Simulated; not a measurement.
# RuCuO2Cl, a composed functional: a self-consistent calculation at fixed positions

Program: an electronic-structure code (development build), plane waves with its own PAW datasets. The cell is a crystal's, with a point defect. It was generated, and needn't be a real material.

## Input

Lengths are in Å, energies in eV and positions fractional. Keys for the starting density, mixing and convergence are left out.

```yaml
crystal:
  lattice:
    - [3.638091, -0.081592, -0.008726]
    - [-1.889706, 3.150357, -0.015762]
    - [0.030871, -2.116277, 6.773464]
  atoms:
    - { symbol: Ru, position: [0.483352, 0.993828, 0.494537], spin: 2.0 }
    - { symbol: Cu, position: [0.948399, 0.986279, 0.004187], spin: 1.0 }
    - { symbol: O, position: [0.11962, 0.2461, 0.357184] }
    - { symbol: O, position: [0.871735, 0.777354, 0.657885] }
    - { symbol: Cl, position: [0.816764, 0.463395, 0.210416] }
kpoints:
  mp_grid: { grid: [6, 6, 3], shift: [0, 0, 0] }
magnetization:
  spin_polarized: true
scf:
  occupations: { method: fermi_dirac }
hamiltonian:
  pseudopotentials: { kind: paw }
  xc: { exchange: pbesol, correlation: pbesol, exx: { coeff: 0.141 } }
basis:
  ecutwfc: 420
```

## Result

- Free energy: -14601.6097 eV per cell, -2920.3219 eV per atom (its zero depends on the PAW datasets)
- Energy extrapolated to zero smearing: -14601.6083 eV per cell
- Valence electrons: 54
- k-points at the start of the run: 56
- Spin: collinear
- Total spin moment of the cell: about 2.0 μB

Electrons near each atom are the smooth valence density's integral over a sphere (radii in Å: Ru 1.40, Cu 1.40, O 0.95, Cl 1.28). The spheres may overlap, only waves up to 11 Å⁻¹ are summed, and the values aren't ionic charges. The spin moments are the program's own, from other spheres that don't overlap.

| Atom | Electrons | Spin moment, μB |
|---|---|---|
| Ru 1 | 14.49 | 1.63 |
| Cu 2 | 18.23 | 0.03 |
| O 3 | 5.51 | -0.13 |
| O 4 | 5.44 | -0.01 |
| Cl 5 | 6.34 | 0.05 |

Long-wave Fourier components of the smooth valence density, as its integral over the cell times exp(-iG·r), in electrons:

| h k l | d, Å | Re | Im |
|---|---|---|---|
| 0 0 1 | 6.760 | -1.48 | -6.50 |
| 0 0 2 | 3.380 | 19.1 | -1.86 |
| 1 -1 0 | 3.161 | 9.34 | 0.62 |
| 0 1 -1 | 3.077 | 11.5 | -2.15 |
| 1 -1 1 | 3.055 | 21.3 | 5.54 |
| 1 0 0 | 3.038 | 12.1 | 7.05 |
| 0 1 0 | 2.960 | 21.3 | 0.80 |
| 1 0 -1 | 2.954 | 21.6 | 7.80 |
| 1 -1 -1 | 2.704 | 15.9 | 0.46 |
| 0 1 -2 | 2.665 | 17.0 | 0.66 |
| 1 0 1 | 2.618 | 16.2 | 4.95 |
| 1 -1 2 | 2.515 | -0.93 | 3.91 |
| 1 0 -2 | 2.465 | -3.96 | 2.40 |
| 0 1 1 | 2.451 | -1.94 | 3.08 |

This state isn't known to be the ground state.
